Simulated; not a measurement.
# BaNiLa2O5, r2SCAN +U: a self-consistent calculation at fixed positions

Program: an electronic-structure code (development build), plane waves with its own PAW datasets. The cell is a known structure type with other elements put in, then strained and with its atoms displaced. It was generated, and needn't be a real material.

## Input

Lengths are in Å, energies in eV and positions fractional. Keys for the starting density, mixing and convergence are left out.

```yaml
crystal:
  lattice:
    - [-0.001666, 6.004258, 0.097688]
    - [3.840128, -0.001071, -0.015075]
    - [1.94223, 2.905748, -6.004092]
  atoms:
    - { symbol: Ba, position: [0.018166, 0.036635, 0.994659] }
    - { symbol: Ni, position: [0.493567, 0.498171, 0.987873] }
    - { symbol: La, position: [0.694041, 0.201068, 0.59746] }
    - { symbol: La, position: [0.292685, 0.819083, 0.403536] }
    - { symbol: O, position: [0.116839, 0.372532, 0.295232] }
    - { symbol: O, position: [0.587897, 0.337536, 0.292842] }
    - { symbol: O, position: [0.887871, 0.627866, 0.708951] }
    - { symbol: O, position: [0.399329, 0.624156, 0.718493] }
    - { symbol: O, position: [0.5132, 0.993493, 0.005778] }
kpoints:
  mp_grid: { grid: [4, 5, 3], shift: [0.0, 0.0, 0.5] }
magnetization:
  spin_polarized: true
scf:
  occupations: { method: fermi_dirac }
hamiltonian:
  pseudopotentials: { kind: paw }
  xc: r2scan
  hubbard:
    projectors: all-electron-ortho-atomic
    sites:
      - { species: Ni, l: d, u_eff: 1.94 }
      - { species: O, l: p, u_eff: 2.08 }
basis:
  ecutwfc: 500
```

## Result

- Free energy: -27190.7945 eV per cell, -3021.1994 eV per atom (its zero depends on the PAW datasets)
- Energy extrapolated to zero smearing: -27190.7945 eV per cell
- Valence electrons: 80
- k-points at the start of the run: 31
- Spin: collinear
- Total spin moment of the cell: about 2.0 μB

Electrons near each atom are the smooth valence density's integral over a sphere (radii in Å: Ba 1.40, Ni 1.38, La 1.40, O 0.95). The spheres may overlap, only waves up to 11 Å⁻¹ are summed, and the values aren't ionic charges. The spin moments are the program's own, from other spheres that don't overlap.

| Atom | Electrons | Spin moment, μB |
|---|---|---|
| Ba 1 | 7.33 | 0.00 |
| Ni 2 | 17.64 | 1.65 |
| La 3 | 8.27 | 0.00 |
| La 4 | 8.30 | 0.00 |
| O 5 | 5.71 | 0.05 |
| O 6 | 5.71 | 0.05 |
| O 7 | 5.70 | 0.06 |
| O 8 | 5.74 | 0.05 |
| O 9 | 5.82 | 0.06 |

Long-wave Fourier components of the smooth valence density, as its integral over the cell times exp(-iG·r), in electrons:

| h k l | d, Å | Re | Im |
|---|---|---|---|
| 0 0 1 | 6.043 | 10.3 | 1.44 |
| 1 0 0 | 5.446 | -20.6 | -1.65 |
| 1 0 1 | 5.308 | -20.6 | -1.56 |
| 0 1 1 | 3.668 | -13.8 | -2.80 |
| 0 1 0 | 3.652 | -14.5 | -2.03 |
| 1 0 -1 | 3.396 | -6.30 | 0.19 |
| 1 0 2 | 3.296 | -5.28 | -1.94 |
| 1 -1 0 | 3.235 | 3.97 | 0.44 |
| 1 1 1 | 3.234 | 5.91 | 1.21 |
| 0 0 2 | 3.022 | 8.02 | 2.75 |
| 2 0 1 | 3.001 | 10.9 | 1.17 |
| 1 -1 -1 | 2.881 | 18.4 | 0.34 |
| 1 1 0 | 2.864 | 17.0 | 1.22 |
| 1 1 2 | 2.839 | 17.0 | 1.06 |

This state isn't known to be the ground state.
